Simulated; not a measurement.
# GaTmRh3, a composed functional: a self-consistent calculation at fixed positions

Program: an electronic-structure code (development build), plane waves with its own PAW datasets. The cell is a known structure type with other elements put in, at an estimated volume. It was generated, and needn't be a real material.

## Input

Lengths are in Å, energies in eV and positions fractional. Keys for the starting density, mixing and convergence are left out.

```yaml
crystal:
  lattice:
    - [4.407627, 0.0, 0.0]
    - [0.0, 4.407627, 0.0]
    - [0.0, 0.0, 4.407627]
  atoms:
    - { symbol: Ga, position: [0.5, 0.5, 0.5] }
    - { symbol: Tm, position: [0.0, 0.0, 0.0] }
    - { symbol: Rh, position: [0.0, 0.5, 0.5] }
    - { symbol: Rh, position: [0.5, 0.0, 0.5] }
    - { symbol: Rh, position: [0.5, 0.5, 0.0] }
kpoints:
  mp_grid: { grid: [4, 4, 4], shift: [0.0, 0.0, 0.0] }
magnetization:
  spin_polarized: false
scf:
  occupations: { method: gaussian, width: 0.0146 }
  lower_state_search: "off"
hamiltonian:
  pseudopotentials: { kind: paw }
  xc: { exchange: { b88: 0.21, rpw86: 0.79 }, correlation: pbe }
basis:
  ecutwfc: 420
```

## Result

- Free energy: -36103.7827 eV per cell, -7220.7565 eV per atom (its zero depends on the PAW datasets)
- Energy extrapolated to zero smearing: -36103.7806 eV per cell
- Valence electrons: 87
- k-points at the start of the run: 10
- Spin: not polarised

Electrons near each atom are the smooth valence density's integral over a sphere (radii in Å: Ga 1.40, Tm 1.40, Rh 1.40). The spheres may overlap, only waves up to 11 Å⁻¹ are summed, and the values aren't ionic charges.

| Atom | Electrons |
|---|---|
| Ga 1 | 13.98 |
| Tm 2 | 20.82 |
| Rh 3 | 16.49 |
| Rh 4 | 16.49 |
| Rh 5 | 16.49 |

Long-wave Fourier components of the smooth valence density, as its integral over the cell times exp(-iG·r), in electrons:

| h k l | d, Å | Re | Im |
|---|---|---|---|
| 0 0 1 | 4.408 | -5.60 | 0.00 |
| 0 1 0 | 4.408 | -5.60 | 0.00 |
| 1 0 0 | 4.408 | -5.60 | 0.00 |
| 0 1 1 | 3.117 | 14.2 | 0.00 |
| 0 1 -1 | 3.117 | 14.2 | 0.00 |
| 1 0 1 | 3.117 | 14.2 | 0.00 |
| 1 0 -1 | 3.117 | 14.2 | 0.00 |
| 1 1 0 | 3.117 | 14.2 | 0.00 |
| 1 -1 0 | 3.117 | 14.2 | 0.00 |
| 1 1 1 | 2.545 | 33.4 | 0.00 |
| 1 1 -1 | 2.545 | 33.4 | 0.00 |
| 1 -1 1 | 2.545 | 33.4 | 0.00 |
| 1 -1 -1 | 2.545 | 33.4 | 0.00 |
| 0 0 2 | 2.204 | 43.2 | 0.00 |

This state isn't known to be the ground state.
